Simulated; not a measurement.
# CaAl2Ge2, r2SCAN: a self-consistent calculation at fixed positions

Program: an electronic-structure code (development build), plane waves with its own PAW datasets. The cell is strained, with displaced atoms. It was generated, and needn't be a real material.

## Input

Lengths are in Å, energies in eV and positions fractional. Keys for the starting density, mixing and convergence are left out.

```yaml
crystal:
  lattice:
    - [4.068563, -0.001761, -0.00236]
    - [-2.035807, 3.702229, 0.017856]
    - [-0.004055, 0.033092, 7.24956]
  atoms:
    - { symbol: Ca, position: [0.055132, 0.006911, 0.001737] }
    - { symbol: Al, position: [0.333245, 0.66624, 0.63632] }
    - { symbol: Al, position: [0.675839, 0.294925, 0.368662] }
    - { symbol: Ge, position: [0.278925, 0.676661, 0.262927] }
    - { symbol: Ge, position: [0.643666, 0.319604, 0.729097] }
kpoints:
  mp_grid: { grid: [5, 5, 3], shift: [0.5, 0.5, 0.5] }
magnetization:
  spin_polarized: false
scf:
  occupations: { method: gaussian, width: 0.0573 }
  lower_state_search: "off"
hamiltonian:
  pseudopotentials: { kind: paw }
  xc: r2scan
basis:
  ecutwfc: 500
```

## Result

- Free energy: -11510.0367 eV per cell, -2302.0073 eV per atom (its zero depends on the PAW datasets)
- Energy extrapolated to zero smearing: -11510.0360 eV per cell
- Valence electrons: 44
- k-points at the start of the run: 38
- Spin: not polarised

Electrons near each atom are the smooth valence density's integral over a sphere (radii in Å: Ca 1.40, Al 1.40, Ge 1.40). The spheres may overlap, only waves up to 11 Å⁻¹ are summed, and the values aren't ionic charges.

| Atom | Electrons |
|---|---|
| Ca 1 | 8.44 |
| Al 2 | 2.10 |
| Al 3 | 2.12 |
| Ge 4 | 13.27 |
| Ge 5 | 13.27 |

Long-wave Fourier components of the smooth valence density, as its integral over the cell times exp(-iG·r), in electrons:

| h k l | d, Å | Re | Im |
|---|---|---|---|
| 0 0 1 | 7.249 | 2.97 | -0.13 |
| 0 1 0 | 3.701 | -3.74 | -0.48 |
| 0 0 2 | 3.625 | -14.9 | -1.20 |
| 1 -1 0 | 3.567 | -8.39 | -4.94 |
| 1 0 0 | 3.564 | -3.41 | -4.32 |
| 0 1 1 | 3.309 | 24.9 | 0.32 |
| 0 1 -1 | 3.284 | -10.2 | 0.21 |
| 1 -1 -1 | 3.207 | -6.90 | -4.74 |
| 1 0 1 | 3.203 | -10.2 | -6.77 |
| 1 0 -1 | 3.194 | 23.9 | 2.23 |
| 1 -1 1 | 3.194 | 21.6 | 2.49 |
| 0 1 2 | 2.602 | 9.43 | -0.01 |
| 0 1 -2 | 2.578 | 15.4 | -0.58 |
| 1 -1 -2 | 2.549 | 18.0 | 1.22 |

This state isn't known to be the ground state.
